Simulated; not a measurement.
# In2ZnSn4, a composed functional: a self-consistent calculation at fixed positions

Program: an electronic-structure code (development build), plane waves with its own PAW datasets. The cell is a known structure type with other elements put in, then strained and with its atoms displaced. It was generated, and needn't be a real material.

## Input

Lengths are in Å, energies in eV and positions fractional. Keys for the starting density, mixing and convergence are left out.

```yaml
crystal:
  lattice:
    - [-0.022872, 5.834207, -0.007544]
    - [5.885796, -0.022872, 0.02766]
    - [2.903811, 2.913209, -5.936431]
  atoms:
    - { symbol: In, position: [0.489858, 0.485213, 0.01059] }
    - { symbol: In, position: [0.747438, 0.249687, 0.495946] }
    - { symbol: Zn, position: [0.009504, 0.004577, 0.999455] }
    - { symbol: Sn, position: [0.379962, 0.376902, 0.745835] }
    - { symbol: Sn, position: [0.639381, 0.122338, 0.251152] }
    - { symbol: Sn, position: [0.875096, 0.879309, 0.7527] }
    - { symbol: Sn, position: [0.136306, 0.632384, 0.236367] }
kpoints:
  mp_grid: { grid: [4, 4, 3], shift: [0.0, 0.5, 0.0] }
magnetization:
  spin_polarized: false
scf:
  occupations: { method: fermi_dirac }
  lower_state_search: "off"
hamiltonian:
  pseudopotentials: { kind: paw }
  xc: { exchange: r2scan, correlation: pbe }
basis:
  ecutwfc: 500
```

## Result

- Free energy: -38694.8870 eV per cell, -5527.8410 eV per atom (its zero depends on the PAW datasets)
- Energy extrapolated to zero smearing: -38694.8198 eV per cell
- Valence electrons: 94
- k-points at the start of the run: 24
- Spin: not polarised

Electrons near each atom are the smooth valence density's integral over a sphere (radii in Å: In 1.40, Zn 1.40, Sn 1.40). The spheres may overlap, only waves up to 11 Å⁻¹ are summed, and the values aren't ionic charges.

| Atom | Electrons |
|---|---|
| In 1 | 11.90 |
| In 2 | 11.93 |
| Zn 3 | 11.53 |
| Sn 4 | 12.39 |
| Sn 5 | 12.42 |
| Sn 6 | 12.31 |
| Sn 7 | 12.39 |

Long-wave Fourier components of the smooth valence density, as its integral over the cell times exp(-iG·r), in electrons:

| h k l | d, Å | Re | Im |
|---|---|---|---|
| 0 0 1 | 5.946 | 11.6 | -0.96 |
| 0 1 0 | 5.295 | 0.59 | -11.6 |
| 0 1 1 | 5.255 | -0.14 | 10.7 |
| 1 0 1 | 5.243 | 1.31 | -12.0 |
| 1 0 0 | 5.233 | -0.33 | 9.68 |
| 1 -1 0 | 4.160 | 9.88 | 0.70 |
| 1 1 1 | 4.127 | 9.75 | -0.91 |
| 1 -1 1 | 3.422 | 26.1 | 35.2 |
| 1 1 0 | 3.398 | 27.9 | 36.4 |
| 1 -1 -1 | 3.395 | 23.8 | -35.8 |
| 1 1 2 | 3.383 | 24.8 | -35.6 |
| 0 1 -1 | 3.302 | 0.21 | 7.89 |
| 1 0 2 | 3.283 | -1.47 | 7.38 |
| 1 0 -1 | 3.275 | 1.50 | -9.89 |

This state isn't known to be the ground state.
